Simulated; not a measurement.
# CaCuO2, a composed functional: a self-consistent calculation at fixed positions

Program: an electronic-structure code (development build), plane waves with its own PAW datasets. The cell is strained, with displaced atoms. It was generated, and needn't be a real material.

## Input

Lengths are in Å, energies in eV and positions fractional. Keys for the starting density, mixing and convergence are left out.

```yaml
crystal:
  lattice:
    - [3.930575, 0.135607, -0.011424]
    - [0.135607, 3.820813, 0.091118]
    - [-0.009413, 0.075078, 3.09766]
  atoms:
    - { symbol: Ca, position: [0.503759, 0.500017, 0.512299] }
    - { symbol: Cu, position: [0.007653, 0.974231, 0.032139] }
    - { symbol: O, position: [0.997534, 0.485399, 0.007454] }
    - { symbol: O, position: [0.503314, 0.995099, 0.998757] }
kpoints:
  mp_grid: { grid: [5, 5, 6], shift: [0.0, 0.0, 0.0] }
magnetization:
  spin_polarized: false
scf:
  occupations: { method: gaussian, width: 0.2983 }
  lower_state_search: "off"
hamiltonian:
  pseudopotentials: { kind: paw }
  xc:
    exchange: { pbe: { weight: 1.0, kappa: 0.772, mu: 0.151 } }
    correlation: { pbe: { weight: 1.0, beta: 0.049 } }
basis:
  ecutwfc: 420
```

## Result

- Free energy: -9528.8721 eV per cell, -2382.2180 eV per atom (its zero depends on the PAW datasets)
- Energy extrapolated to zero smearing: -9528.8550 eV per cell
- Valence electrons: 41
- k-points at the start of the run: 76
- Spin: not polarised

Electrons near each atom are the smooth valence density's integral over a sphere (radii in Å: Ca 1.40, Cu 1.40, O 0.95). The spheres may overlap, only waves up to 11 Å⁻¹ are summed, and the values aren't ionic charges.

| Atom | Electrons |
|---|---|
| Ca 1 | 8.65 |
| Cu 2 | 19.20 |
| O 3 | 5.67 |
| O 4 | 5.65 |

Long-wave Fourier components of the smooth valence density, as its integral over the cell times exp(-iG·r), in electrons:

| h k l | d, Å | Re | Im |
|---|---|---|---|
| 1 0 0 | 3.923 | 9.05 | -0.42 |
| 0 1 0 | 3.811 | 8.86 | 2.24 |
| 0 0 1 | 3.095 | 17.7 | -2.66 |
| 1 1 0 | 2.835 | 10.7 | 0.96 |
| 1 -1 0 | 2.642 | 10.1 | -2.44 |
| 0 1 1 | 2.461 | 17.7 | -0.91 |
| 1 0 -1 | 2.440 | 17.4 | 2.59 |
| 1 0 1 | 2.420 | 17.1 | -3.73 |
| 0 1 -1 | 2.347 | 16.3 | 4.44 |
| 1 1 1 | 2.122 | 1.49 | -0.91 |
| 1 1 -1 | 2.060 | 1.14 | 2.94 |
| 1 -1 -1 | 2.050 | 1.68 | -0.02 |
| 1 -1 1 | 1.972 | 0.99 | -3.67 |
| 2 0 0 | 1.962 | 20.5 | -1.28 |

This state isn't known to be the ground state.
